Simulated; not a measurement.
# Cm2Cl6, r2SCAN +U: a self-consistent calculation at fixed positions

Program: an electronic-structure code (development build), plane waves with its own PAW datasets. The cell is disordered. It was generated, and needn't be a real material.

## Input

Lengths are in Å, energies in eV and positions fractional. Keys for the starting density, mixing and convergence are left out.

```yaml
crystal:
  lattice:
    - [5.376206, -0.668458, -0.522191]
    - [-0.547227, 5.586706, -1.002668]
    - [-0.59609, -1.519749, 7.815526]
  atoms:
    - { symbol: Cm, position: [0.632344, 0.247375, 0.175851] }
    - { symbol: Cm, position: [0.199704, 0.474302, 0.568121] }
    - { symbol: Cl, position: [0.216665, 0.080898, 0.776269] }
    - { symbol: Cl, position: [0.593908, 0.95637, 0.457842] }
    - { symbol: Cl, position: [0.536251, 0.633394, 0.975815] }
    - { symbol: Cl, position: [0.818052, 0.311825, 0.81073] }
    - { symbol: Cl, position: [0.20162, 0.562467, 0.191027] }
    - { symbol: Cl, position: [0.050048, 0.842049, 0.99911] }
kpoints:
  mp_grid: { grid: [4, 4, 3], shift: [0.5, 0.5, 0.0] }
magnetization:
  spin_polarized: false
scf:
  occupations: { method: methfessel_paxton, width: 0.0569 }
hamiltonian:
  pseudopotentials: { kind: paw }
  xc: r2scan
  hubbard:
    projectors: all-electron-ortho-atomic
    sites: [{ species: Cm, l: f, u_eff: 5.99 }]
basis:
  ecutwfc: 500
```

## Result

- Free energy: -38895.5150 eV per cell, -4861.9394 eV per atom (its zero depends on the PAW datasets)
- Energy extrapolated to zero smearing: -38895.5153 eV per cell
- Valence electrons: 78
- k-points at the start of the run: 24
- Spin: not polarised

Electrons near each atom are the smooth valence density's integral over a sphere (radii in Å: Cm 1.40, Cl 1.28). The spheres may overlap, only waves up to 11 Å⁻¹ are summed, and the values aren't ionic charges.

| Atom | Electrons |
|---|---|
| Cm 1 | 15.42 |
| Cm 2 | 15.41 |
| Cl 3 | 6.16 |
| Cl 4 | 6.13 |
| Cl 5 | 6.16 |
| Cl 6 | 6.09 |
| Cl 7 | 6.17 |
| Cl 8 | 6.14 |

Eigenvalues of the Hubbard occupation matrices (for one spin):

- Cm 1 5f: 0.00 0.00 0.00 0.99 0.99 0.99 1.00
- Cm 2 5f: 0.00 0.00 0.00 0.99 1.00 1.00 1.00

Long-wave Fourier components of the smooth valence density, as its integral over the cell times exp(-iG·r), in electrons:

| h k l | d, Å | Re | Im |
|---|---|---|---|
| 0 0 1 | 7.269 | 5.01 | -1.97 |
| 0 1 -1 | 5.287 | 7.16 | 1.61 |
| 1 0 0 | 5.188 | -4.65 | -6.18 |
| 0 1 0 | 5.142 | -11.0 | -11.5 |
| 1 0 -1 | 4.783 | -12.7 | -0.02 |
| 1 -1 0 | 4.271 | -14.3 | 6.32 |
| 1 -1 1 | 3.918 | -1.37 | -8.75 |
| 1 0 1 | 3.822 | 7.58 | 21.0 |
| 0 1 -2 | 3.737 | 4.28 | 4.87 |
| 0 0 2 | 3.634 | 2.23 | -12.8 |
| 0 1 1 | 3.587 | 2.01 | 0.66 |
| 1 1 -1 | 3.520 | 4.12 | -1.41 |
| 1 -1 -1 | 3.485 | 7.57 | -26.8 |
| 1 0 -2 | 3.369 | 7.48 | -7.05 |

This state isn't known to be the ground state.
